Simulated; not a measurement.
# NiSn, PBE: a self-consistent calculation at fixed positions

Program: an electronic-structure code (development build), plane waves with its own PAW datasets. The cell is a crystal's, with a point defect. It was generated, and needn't be a real material.

## Input

Lengths are in Å, energies in eV and positions fractional. Keys for the starting density, mixing and convergence are left out.

```yaml
crystal:
  lattice:
    - [0.030279, 3.038265, 3.028767]
    - [2.973131, 0.012558, 3.046487]
    - [2.927854, 3.010708, 0.057836]
  atoms:
    - { symbol: Ni, position: [0.486833, 0.498451, 0.51301] }
    - { symbol: Sn, position: [0.232042, 0.273851, 0.253317] }
kpoints:
  mp_grid: { grid: [5, 5, 5], shift: [0.5, 0.5, 0.5] }
magnetization:
  spin_polarized: false
scf:
  occupations: { method: methfessel_paxton, width: 0.0223 }
  lower_state_search: "off"
hamiltonian:
  pseudopotentials: { kind: paw }
  xc: pbe
basis:
  ecutwfc: 420
```

## Result

- Free energy: -11863.0414 eV per cell, -5931.5207 eV per atom (its zero depends on the PAW datasets)
- Energy extrapolated to zero smearing: -11863.0414 eV per cell
- Valence electrons: 32
- k-points at the start of the run: 63
- Spin: not polarised

Electrons near each atom are the smooth valence density's integral over a sphere (radii in Å: Ni 1.38, Sn 1.40). The spheres may overlap, only waves up to 11 Å⁻¹ are summed, and the values aren't ionic charges.

| Atom | Electrons |
|---|---|
| Ni 1 | 17.50 |
| Sn 2 | 12.26 |

Long-wave Fourier components of the smooth valence density, as the integral over the cell of the density times exp(-iG·r), in electrons:

| h k l | d, Å | Re | Im |
|---|---|---|---|
| 1 1 1 | 3.487 | -14.0 | 8.93 |
| 0 1 0 | 3.469 | -15.8 | -9.12 |
| 1 0 0 | 3.440 | -13.4 | -10.1 |
| 0 0 1 | 3.398 | -14.5 | -7.73 |
| 1 0 1 | 3.018 | 5.51 | -0.75 |
| 1 1 0 | 3.008 | 5.43 | 1.57 |
| 0 1 1 | 2.935 | 5.57 | 0.38 |
| 2 1 1 | 2.145 | 16.8 | 1.35 |
| 1 2 1 | 2.128 | 16.6 | -0.95 |
| 0 1 -1 | 2.116 | 16.5 | 0.28 |
| 1 -1 0 | 2.110 | 16.4 | 2.26 |
| 1 1 2 | 2.098 | 16.4 | -1.22 |
| 1 0 -1 | 2.074 | 16.1 | 2.51 |
| 2 2 1 | 1.829 | -10.1 | -5.56 |

This state isn't known to be the ground state. Spin polarisation was switched off, and a magnetic state may lie much lower.
